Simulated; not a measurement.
# TiNaS2, LDA: a self-consistent calculation at fixed positions

Program: an electronic-structure code (development build), plane waves with its own PAW datasets. The cell matches entry 1538532 of the Crystallography Open Database, at 1.013 times its volume per atom.

## Input

Lengths are in Å, energies in eV and positions fractional. Keys for the starting density, mixing and convergence are left out.

```yaml
crystal:
  lattice:
    - [1.742169, 3.017523, 0.0]
    - [-1.742169, 3.017523, 0.0]
    - [-1.742169, 1.005838, 6.890332]
  atoms:
    - { symbol: Ti, position: [0.0, 0.0, 0.0] }
    - { symbol: Na, position: [0.5, 0.0, 0.5] }
    - { symbol: S, position: [0.274, 0.452, 0.822] }
    - { symbol: S, position: [0.726, 0.548, 0.178] }
kpoints:
  mp_grid: { grid: [6, 6, 3], shift: [0.0, 0.0, 0.0] }
magnetization:
  spin_polarized: false
scf:
  occupations: { method: fermi_dirac }
  lower_state_search: "off"
hamiltonian:
  pseudopotentials: { kind: paw }
  xc: lda
basis:
  ecutwfc: 420
```

## Result

- Free energy: -5661.2683 eV per cell, -1415.3171 eV per atom (its zero depends on the PAW datasets)
- Energy extrapolated to zero smearing: -5661.2223 eV per cell
- Valence electrons: 33
- k-points at the start of the run: 34
- Spin: not polarised

Electrons near each atom are the smooth valence density's integral over a sphere (radii in Å: Ti 1.40, Na 1.40, S 1.32). The spheres may overlap, only waves up to 11 Å⁻¹ are summed, and the values aren't ionic charges.

| Atom | Electrons |
|---|---|
| Ti 1 | 11.43 |
| Na 2 | 8.25 |
| S 3 | 5.54 |
| S 4 | 5.54 |

Long-wave Fourier components of the smooth valence density, as its integral over the cell times exp(-iG·r), in electrons:

| h k l | d, Å | Re | Im |
|---|---|---|---|
| 0 0 1 | 6.890 | 6.97 | 0.00 |
| 0 0 2 | 3.445 | 10.9 | 0.00 |
| 0 1 1 | 2.986 | -0.14 | 0.00 |
| 1 1 0 | 2.986 | -0.14 | 0.00 |
| 1 0 0 | 2.986 | -0.14 | 0.00 |
| 0 1 0 | 2.897 | 8.87 | 0.00 |
| 1 1 1 | 2.897 | 8.87 | 0.00 |
| 1 0 -1 | 2.897 | 8.87 | 0.00 |
| 0 1 2 | 2.606 | 16.0 | 0.00 |
| 1 1 -1 | 2.606 | 16.0 | 0.00 |
| 1 0 1 | 2.606 | 16.0 | 0.00 |
| 0 1 -1 | 2.437 | -2.30 | 0.00 |
| 1 0 -2 | 2.437 | -2.30 | 0.00 |
| 1 1 2 | 2.437 | -2.30 | 0.00 |

This state isn't known to be the ground state.
